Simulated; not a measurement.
# C2V6Te2, PBE: a self-consistent calculation at fixed positions

Program: an electronic-structure code (development build), plane waves with its own PAW datasets. The cell is a known structure type with other elements put in, then strained and with its atoms displaced. It was generated, and needn't be a real material.

## Input

Lengths are in Å, energies in eV and positions fractional. Keys for the starting density, mixing and convergence are left out.

```yaml
crystal:
  lattice:
    - [3.301579, -0.001241, 0.004096]
    - [1.652801, -5.399891, 0.014105]
    - [-0.010082, 0.018309, -8.067475]
  atoms:
    - { symbol: C, position: [0.472156, 0.026074, 0.999456] }
    - { symbol: C, position: [0.503778, 0.993423, 0.49813] }
    - { symbol: V, position: [0.154484, 0.744082, 0.931405] }
    - { symbol: V, position: [0.868987, 0.254126, 0.437364] }
    - { symbol: V, position: [0.87177, 0.244537, 0.055452] }
    - { symbol: V, position: [0.154036, 0.727528, 0.562624] }
    - { symbol: Te, position: [0.749445, 0.478688, 0.745611] }
    - { symbol: Te, position: [0.25988, 0.510749, 0.247087] }
    - { symbol: V, position: [0.439223, 0.1039, 0.76756] }
    - { symbol: V, position: [0.592641, 0.891205, 0.251043] }
kpoints:
  mp_grid: { grid: [6, 4, 3], shift: [0.5, 0.5, 0.5] }
magnetization:
  spin_polarized: false
scf:
  occupations: { method: fermi_dirac }
  lower_state_search: "off"
hamiltonian:
  pseudopotentials: { kind: paw }
  xc: pbe
basis:
  ecutwfc: 420
```

## Result

- Free energy: -31936.5513 eV per cell, -3193.6551 eV per atom (its zero depends on the PAW datasets)
- Energy extrapolated to zero smearing: -31936.3521 eV per cell
- Valence electrons: 118
- k-points at the start of the run: 36
- Spin: not polarised

Electrons near each atom are the smooth valence density's integral over a sphere (radii in Å: C 1.06, V 1.40, Te 1.40). The spheres may overlap, only waves up to 11 Å⁻¹ are summed, and the values aren't ionic charges.

| Atom | Electrons |
|---|---|
| C 1 | 3.93 |
| C 2 | 3.73 |
| V 3 | 12.24 |
| V 4 | 12.27 |
| V 5 | 12.47 |
| V 6 | 12.29 |
| Te 7 | 14.56 |
| Te 8 | 14.50 |
| V 9 | 12.52 |
| V 10 | 12.36 |

Long-wave Fourier components of the smooth valence density, as its integral over the cell times exp(-iG·r), in electrons:

| h k l | d, Å | Re | Im |
|---|---|---|---|
| 0 0 1 | 8.067 | 1.13 | 0.82 |
| 0 1 0 | 5.399 | -3.77 | -1.12 |
| 0 1 -1 | 4.496 | 3.14 | -1.04 |
| 0 1 1 | 4.478 | 1.96 | -2.12 |
| 0 0 2 | 4.034 | -8.65 | 2.54 |
| 0 1 -2 | 3.239 | 9.07 | -4.01 |
| 0 1 2 | 3.224 | 11.3 | 1.80 |
| 1 1 0 | 3.158 | 6.75 | 0.56 |
| 1 0 0 | 3.157 | 0.84 | -0.52 |
| 1 1 -1 | 2.944 | -7.09 | -1.03 |
| 1 0 -1 | 2.941 | 0.29 | -0.61 |
| 1 0 1 | 2.939 | -1.66 | -1.70 |
| 1 1 1 | 2.937 | 6.85 | 1.25 |
| 0 2 0 | 2.700 | -6.11 | -2.20 |

This state isn't known to be the ground state.
